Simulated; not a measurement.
# NaCrO2, PBE: a self-consistent calculation at fixed positions

Program: an electronic-structure code (development build), plane waves with its own PAW datasets. The cell is a known structure type with other elements put in, at an estimated volume. It was generated, and needn't be a real material.

## Input

Lengths are in Å, energies in eV and positions fractional. Keys for the starting density, mixing and convergence are left out.

```yaml
crystal:
  lattice:
    - [0.81395409, -2.90252229, 0.0]
    - [0.0, 1.56538551, -2.57618245]
    - [4.76818551, 2.90252229, 0.0]
  atoms:
    - { symbol: Na, position: [0.0, 0.0, 0.0] }
    - { symbol: Cr, position: [0.5, 0.5, 0.5], spin: 3, spin_axis: [1.0, 0.0, 0.0] }
    - { symbol: O, position: [0.222, 0.778, 0.666] }
    - { symbol: O, position: [0.778, 0.222, 0.334] }
kpoints:
  mp_grid: { grid: [7, 7, 4], shift: [0.5, 0.5, 0.5] }
magnetization:
  noncollinear: true
  spin_orbit: false
  spin_spiral: { q: [-0.303, 0.276, -0.089] }
scf:
  occupations: { method: gaussian, width: 0.0153 }
hamiltonian:
  pseudopotentials: { kind: paw }
  xc: pbe
basis:
  ecutwfc: 420
```

## Result

- Free energy: -6001.2293 eV per cell, -1500.3073 eV per atom (its zero depends on the PAW datasets)
- Energy extrapolated to zero smearing: -6001.2293 eV per cell
- Valence electrons: 35
- k-points at the start of the run: 98
- Spin: spinor wavefunctions

Electrons near each atom are the smooth valence density's integral over a sphere (radii in Å: Na 1.40, Cr 1.40, O 0.95). The spheres may overlap, only waves up to 11 Å⁻¹ are summed, and the values aren't ionic charges. The spin moments are the program's own, under a smooth weight round each atom that overlaps its neighbours', so an atom can show some of a neighbour's spin and they needn't add up to the total. Each is in the spiral's frame at its atom.

| Atom | Electrons | Spin moment (x, y, z), μB |
|---|---|---|
| Na 1 | 8.41 | 0.00, 0.00, 0.00 |
| Cr 2 | 14.50 | 2.49, 0.00, 0.00 |
| O 3 | 5.78 | 0.27, 0.11, 0.00 |
| O 4 | 5.78 | 0.27, -0.11, 0.00 |

Long-wave Fourier components of the smooth valence density, as its integral over the cell times exp(-iG·r), in electrons:

| h k l | d, Å | Re | Im |
|---|---|---|---|
| 0 0 1 | 5.304 | -9.67 | 0.00 |
| 0 0 2 | 2.652 | 10.7 | 0.00 |
| 0 1 0 | 2.576 | -0.76 | 0.00 |
| 1 0 0 | 2.576 | -0.76 | 0.00 |
| 1 -1 -1 | 2.576 | -0.77 | 0.00 |
| 0 1 1 | 2.481 | 6.91 | 0.00 |
| 1 0 -1 | 2.481 | 6.91 | 0.00 |
| 1 -1 0 | 2.481 | 6.92 | 0.00 |
| 0 1 -1 | 2.183 | 18.2 | 0.00 |
| 1 0 1 | 2.183 | 18.2 | 0.00 |
| 1 -1 -2 | 2.183 | 18.2 | 0.00 |
| 0 1 2 | 2.018 | 3.35 | 0.00 |
| 1 0 -2 | 2.018 | 3.35 | 0.00 |
| 1 -1 1 | 2.018 | 3.35 | 0.00 |

This state isn't known to be the ground state.
